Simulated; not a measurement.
# Lu8H16, r2SCAN: a self-consistent calculation at fixed positions

Program: an electronic-structure code (development build), plane waves with its own PAW datasets. The cell is disordered. It was generated, and needn't be a real material.

## Input

Lengths are in Å, energies in eV and positions fractional. Keys for the starting density, mixing and convergence are left out.

```yaml
crystal:
  lattice:
    - [7.326884, -0.26124, 0.210949]
    - [0.01526, 6.492785, 0.397368]
    - [-0.983001, 0.154194, 5.847866]
  atoms:
    - { symbol: Lu, position: [0.309158, 0.580324, 0.82091] }
    - { symbol: Lu, position: [0.778247, 0.93899, 0.432454] }
    - { symbol: Lu, position: [0.716138, 0.417587, 0.559289] }
    - { symbol: Lu, position: [0.493062, 0.986441, 0.947225] }
    - { symbol: Lu, position: [0.917143, 0.809173, 0.94712] }
    - { symbol: Lu, position: [0.26612, 0.729021, 0.299073] }
    - { symbol: Lu, position: [0.265924, 0.242382, 0.226608] }
    - { symbol: Lu, position: [0.095489, 0.195321, 0.690561] }
    - { symbol: H, position: [0.435766, 0.30848, 0.620788] }
    - { symbol: H, position: [0.202834, 0.875715, 0.873541] }
    - { symbol: H, position: [0.425679, 0.493461, 0.523041] }
    - { symbol: H, position: [0.20773, 0.978907, 0.026183] }
    - { symbol: H, position: [0.378681, 0.863447, 0.612511] }
    - { symbol: H, position: [0.602705, 0.706068, 0.18403] }
    - { symbol: H, position: [0.827902, 0.193404, 0.112071] }
    - { symbol: H, position: [0.72833, 0.162793, 0.830818] }
    - { symbol: H, position: [0.265978, 0.430495, 0.505374] }
    - { symbol: H, position: [0.253299, 0.923926, 0.691686] }
    - { symbol: H, position: [0.490616, 0.312076, 0.824706] }
    - { symbol: H, position: [0.52409, 0.671948, 0.522185] }
    - { symbol: H, position: [0.932128, 0.661389, 0.557918] }
    - { symbol: H, position: [0.577032, 0.057437, 0.615439] }
    - { symbol: H, position: [0.538751, 0.399901, 0.998645] }
    - { symbol: H, position: [0.765918, 0.030415, 0.085367] }
kpoints:
  mp_grid: { grid: [3, 3, 3], shift: [0.0, 0.5, 0.0] }
magnetization:
  spin_polarized: false
scf:
  occupations: { method: fermi_dirac }
  lower_state_search: "off"
hamiltonian:
  pseudopotentials: { kind: paw }
  xc: r2scan
basis:
  ecutwfc: 500
```

## Result

- Free energy: -118197.2749 eV per cell, -4924.8865 eV per atom (its zero depends on the PAW datasets)
- Energy extrapolated to zero smearing: -118197.1190 eV per cell
- Valence electrons: 216
- k-points at the start of the run: 14
- Spin: not polarised

Electrons near each atom are the smooth valence density's integral over a sphere (radii in Å: Lu 1.40, H 0.66). The spheres may overlap, only waves up to 11 Å⁻¹ are summed, and the values aren't ionic charges.

| Atom | Electrons |
|---|---|
| Lu 1 | 23.13 |
| Lu 2 | 22.95 |
| Lu 3 | 22.85 |
| Lu 4 | 23.10 |
| Lu 5 | 22.90 |
| Lu 6 | 23.04 |
| Lu 7 | 22.96 |
| Lu 8 | 23.06 |
| H 9 | 0.65 |
| H 10 | 0.72 |
| H 11 | 0.69 |
| H 12 | 0.72 |
| H 13 | 0.67 |
| H 14 | 0.59 |
| H 15 | 0.54 |
| H 16 | 0.63 |
| H 17 | 0.73 |
| H 18 | 0.68 |
| H 19 | 0.64 |
| H 20 | 0.64 |
| H 21 | 0.63 |
| H 22 | 0.65 |
| H 23 | 0.60 |
| H 24 | 0.73 |

Long-wave Fourier components of the smooth valence density, as its integral over the cell times exp(-iG·r), in electrons:

| h k l | d, Å | Re | Im |
|---|---|---|---|
| 1 0 0 | 7.263 | -2.82 | -25.4 |
| 0 1 0 | 6.480 | 19.3 | 9.28 |
| 0 0 1 | 5.855 | -1.65 | 14.3 |
| 1 0 -1 | 4.895 | 2.35 | -35.6 |
| 1 -1 0 | 4.883 | 14.8 | 19.9 |
| 1 1 0 | 4.788 | -0.06 | 19.0 |
| 0 1 1 | 4.534 | 28.0 | 10.0 |
| 1 0 1 | 4.283 | -20.6 | -19.6 |
| 0 1 -1 | 4.177 | 9.72 | 34.0 |
| 1 -1 -1 | 4.070 | -0.67 | -9.34 |
| 1 1 -1 | 3.760 | -41.0 | 13.8 |
| 1 1 1 | 3.655 | -12.7 | 32.0 |
| 2 0 0 | 3.631 | -51.2 | 20.1 |
| 1 -1 1 | 3.496 | -12.9 | -5.00 |

This state isn't known to be the ground state.
